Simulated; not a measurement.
# TiCe7O16, PBE: a self-consistent calculation at fixed positions

Program: an electronic-structure code (development build), plane waves with its own PAW datasets. The cell is a crystal's, with a point defect. It was generated, and needn't be a real material.

## Input

Lengths are in Å, energies in eV and positions fractional. Keys for the starting density, mixing and convergence are left out.

```yaml
crystal:
  lattice:
    - [0.0, 5.39549825, 5.39549825]
    - [5.39549825, 0.0, 5.39549825]
    - [5.39549825, 5.39549825, 0.0]
  atoms:
    - { symbol: Ti, position: [0.0, 0.0, 0.0], spin: 1.0 }
    - { symbol: Ce, position: [0.0, 0.0, 0.5] }
    - { symbol: Ce, position: [0.0, 0.5, 0.0] }
    - { symbol: Ce, position: [0.0, 0.5, 0.5] }
    - { symbol: Ce, position: [0.5, 0.0, 0.0] }
    - { symbol: Ce, position: [0.5, 0.0, 0.5] }
    - { symbol: Ce, position: [0.5, 0.5, 0.0] }
    - { symbol: Ce, position: [0.5, 0.5, 0.5] }
    - { symbol: O, position: [0.125, 0.125, 0.125] }
    - { symbol: O, position: [0.125, 0.125, 0.625] }
    - { symbol: O, position: [0.125, 0.625, 0.125] }
    - { symbol: O, position: [0.125, 0.625, 0.625] }
    - { symbol: O, position: [0.625, 0.125, 0.125] }
    - { symbol: O, position: [0.625, 0.125, 0.625] }
    - { symbol: O, position: [0.625, 0.625, 0.125] }
    - { symbol: O, position: [0.625, 0.625, 0.625] }
    - { symbol: O, position: [0.375, 0.375, 0.375] }
    - { symbol: O, position: [0.375, 0.375, 0.875] }
    - { symbol: O, position: [0.375, 0.875, 0.375] }
    - { symbol: O, position: [0.375, 0.875, 0.875] }
    - { symbol: O, position: [0.875, 0.375, 0.375] }
    - { symbol: O, position: [0.875, 0.375, 0.875] }
    - { symbol: O, position: [0.875, 0.875, 0.375] }
    - { symbol: O, position: [0.875, 0.875, 0.875] }
kpoints:
  mp_grid: { grid: [3, 3, 3], shift: [0.0, 0.0, 0.0] }
magnetization:
  spin_polarized: true
scf:
  occupations: { method: fermi_dirac }
hamiltonian:
  pseudopotentials: { kind: paw }
  xc: pbe
basis:
  ecutwfc: 420
total_charge: -1
```

## Result

- Free energy: -57634.1149 eV per cell, -2401.4215 eV per atom (its zero depends on the PAW datasets)
- Energy extrapolated to zero smearing: -57633.9466 eV per cell
- Valence electrons: 193
- k-points at the start of the run: 4
- Spin: collinear
- Total spin moment of the cell: about 0.6 μB

Electrons near each atom are the smooth valence density's integral over a sphere (radii in Å: Ti 1.40, Ce 1.40, O 0.95). The spheres may overlap, only waves up to 11 Å⁻¹ are summed, and the values aren't ionic charges. The spin moments are the program's own, from other spheres that don't overlap.

| Atom | Electrons | Spin moment, μB |
|---|---|---|
| Ti 1 | 10.47 | 0.46 |
| Ce 2 | 9.52 | 0.02 |
| Ce 3 | 9.52 | 0.02 |
| Ce 4 | 9.52 | 0.02 |
| Ce 5 | 9.52 | 0.02 |
| Ce 6 | 9.52 | 0.02 |
| Ce 7 | 9.52 | 0.02 |
| Ce 8 | 9.52 | 0.01 |
| O 9 | 5.67 | -0.01 |
| O 10 | 5.67 | -0.01 |
| O 11 | 5.67 | -0.01 |
| O 12 | 5.71 | 0.00 |
| O 13 | 5.67 | -0.01 |
| O 14 | 5.71 | 0.00 |
| O 15 | 5.71 | 0.00 |
| O 16 | 5.71 | 0.00 |
| O 17 | 5.71 | 0.00 |
| O 18 | 5.71 | 0.00 |
| O 19 | 5.71 | 0.00 |
| O 20 | 5.67 | -0.01 |
| O 21 | 5.71 | 0.00 |
| O 22 | 5.67 | -0.01 |
| O 23 | 5.67 | -0.01 |
| O 24 | 5.67 | -0.01 |

Long-wave Fourier components of the smooth valence density, as its integral over the cell times exp(-iG·r), in electrons:

| h k l | d, Å | Re | Im |
|---|---|---|---|
| 1 1 1 | 6.230 | 0.99 | 0.00 |
| 0 0 1 | 6.230 | 0.99 | 0.00 |
| 0 1 0 | 6.230 | 0.99 | 0.00 |
| 1 0 0 | 6.230 | 0.99 | 0.00 |
| 0 1 1 | 5.396 | 1.25 | 0.00 |
| 1 0 1 | 5.396 | 1.25 | 0.00 |
| 1 1 0 | 5.396 | 1.25 | 0.00 |
| 1 1 2 | 3.815 | 1.94 | 0.00 |
| 1 2 1 | 3.815 | 1.94 | 0.00 |
| 1 -1 0 | 3.815 | 1.94 | 0.00 |
| 2 1 1 | 3.815 | 1.94 | 0.00 |
| 0 1 -1 | 3.815 | 1.94 | 0.00 |
| 1 0 -1 | 3.815 | 1.94 | 0.00 |
| 0 1 2 | 3.254 | 2.37 | 0.00 |

This state isn't known to be the ground state. An open f shell has many self-consistent states, and a run often ends in a higher one.
